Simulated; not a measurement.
# Ni4Nb4Te8, a composed functional: a self-consistent calculation at fixed positions

Program: an electronic-structure code (development build), plane waves with its own PAW datasets. The cell is a known structure type with other elements put in, then strained and with its atoms displaced. It was generated, and needn't be a real material.

## Input

Lengths are in Å, energies in eV and positions fractional. Keys for the starting density, mixing and convergence are left out.

```yaml
crystal:
  lattice:
    - [6.276939, -0.106803, -0.083905]
    - [-0.066034, 3.885388, -0.03687]
    - [-0.18845, -0.133936, 13.553099]
  atoms:
    - { symbol: Ni, position: [0.03116, 0.258857, 0.412206] }
    - { symbol: Ni, position: [0.490367, 0.739936, 0.922305] }
    - { symbol: Ni, position: [0.525758, 0.248026, 0.090687] }
    - { symbol: Ni, position: [0.972358, 0.758526, 0.582177] }
    - { symbol: Nb, position: [0.017037, 0.254351, 0.164249] }
    - { symbol: Nb, position: [0.483678, 0.756932, 0.672017] }
    - { symbol: Nb, position: [0.511811, 0.24864, 0.331638] }
    - { symbol: Nb, position: [0.990914, 0.749456, 0.833318] }
    - { symbol: Te, position: [0.182747, 0.242198, 0.963238] }
    - { symbol: Te, position: [0.328579, 0.759301, 0.460599] }
    - { symbol: Te, position: [0.692385, 0.250755, 0.533798] }
    - { symbol: Te, position: [0.809804, 0.755059, 0.034934] }
    - { symbol: Te, position: [0.14386, 0.256285, 0.697274] }
    - { symbol: Te, position: [0.359606, 0.742935, 0.195892] }
    - { symbol: Te, position: [0.635914, 0.242579, 0.812739] }
    - { symbol: Te, position: [0.862304, 0.745164, 0.309696] }
kpoints:
  mp_grid: { grid: [3, 5, 2], shift: [0.5, 0.0, 0.5] }
magnetization:
  spin_polarized: false
scf:
  occupations: { method: fermi_dirac }
  lower_state_search: "off"
hamiltonian:
  pseudopotentials: { kind: paw }
  xc: { exchange: { slater: 0.44, rpbe: 0.56 }, correlation: lyp }
basis:
  ecutwfc: 420
```

## Result

- Free energy: -96244.3278 eV per cell, -6015.2705 eV per atom (its zero depends on the PAW datasets)
- Energy extrapolated to zero smearing: -96244.0942 eV per cell
- Valence electrons: 252
- k-points at the start of the run: 15
- Spin: not polarised

Electrons near each atom are the smooth valence density's integral over a sphere (radii in Å: Ni 1.38, Nb 1.40, Te 1.40). The spheres may overlap, only waves up to 11 Å⁻¹ are summed, and the values aren't ionic charges.

| Atom | Electrons |
|---|---|
| Ni 1 | 17.55 |
| Ni 2 | 17.60 |
| Ni 3 | 17.52 |
| Ni 4 | 17.48 |
| Nb 5 | 11.23 |
| Nb 6 | 11.21 |
| Nb 7 | 11.29 |
| Nb 8 | 11.25 |
| Te 9 | 14.22 |
| Te 10 | 14.22 |
| Te 11 | 14.21 |
| Te 12 | 14.25 |
| Te 13 | 14.28 |
| Te 14 | 14.32 |
| Te 15 | 14.30 |
| Te 16 | 14.28 |

Long-wave Fourier components of the smooth valence density, as its integral over the cell times exp(-iG·r), in electrons:

| h k l | d, Å | Re | Im |
|---|---|---|---|
| 0 0 1 | 13.547 | 1.15 | -1.98 |
| 0 0 2 | 6.774 | 18.2 | 2.60 |
| 1 0 0 | 6.272 | -1.37 | 0.89 |
| 1 0 -1 | 5.753 | -25.9 | 0.00 |
| 1 0 1 | 5.633 | -27.3 | 2.06 |
| 1 0 -2 | 4.667 | -0.26 | 3.36 |
| 1 0 2 | 4.540 | 0.39 | 4.31 |
| 0 0 3 | 4.516 | 0.23 | -1.28 |
| 0 1 0 | 3.883 | 0.12 | -0.05 |
| 0 1 -1 | 3.753 | 7.45 | -1.93 |
| 1 0 -3 | 3.714 | 10.0 | -1.58 |
| 0 1 1 | 3.713 | -8.26 | 0.98 |
| 1 0 3 | 3.618 | 3.95 | -1.30 |
| 0 1 -2 | 3.398 | 1.34 | 3.32 |

This state isn't known to be the ground state.
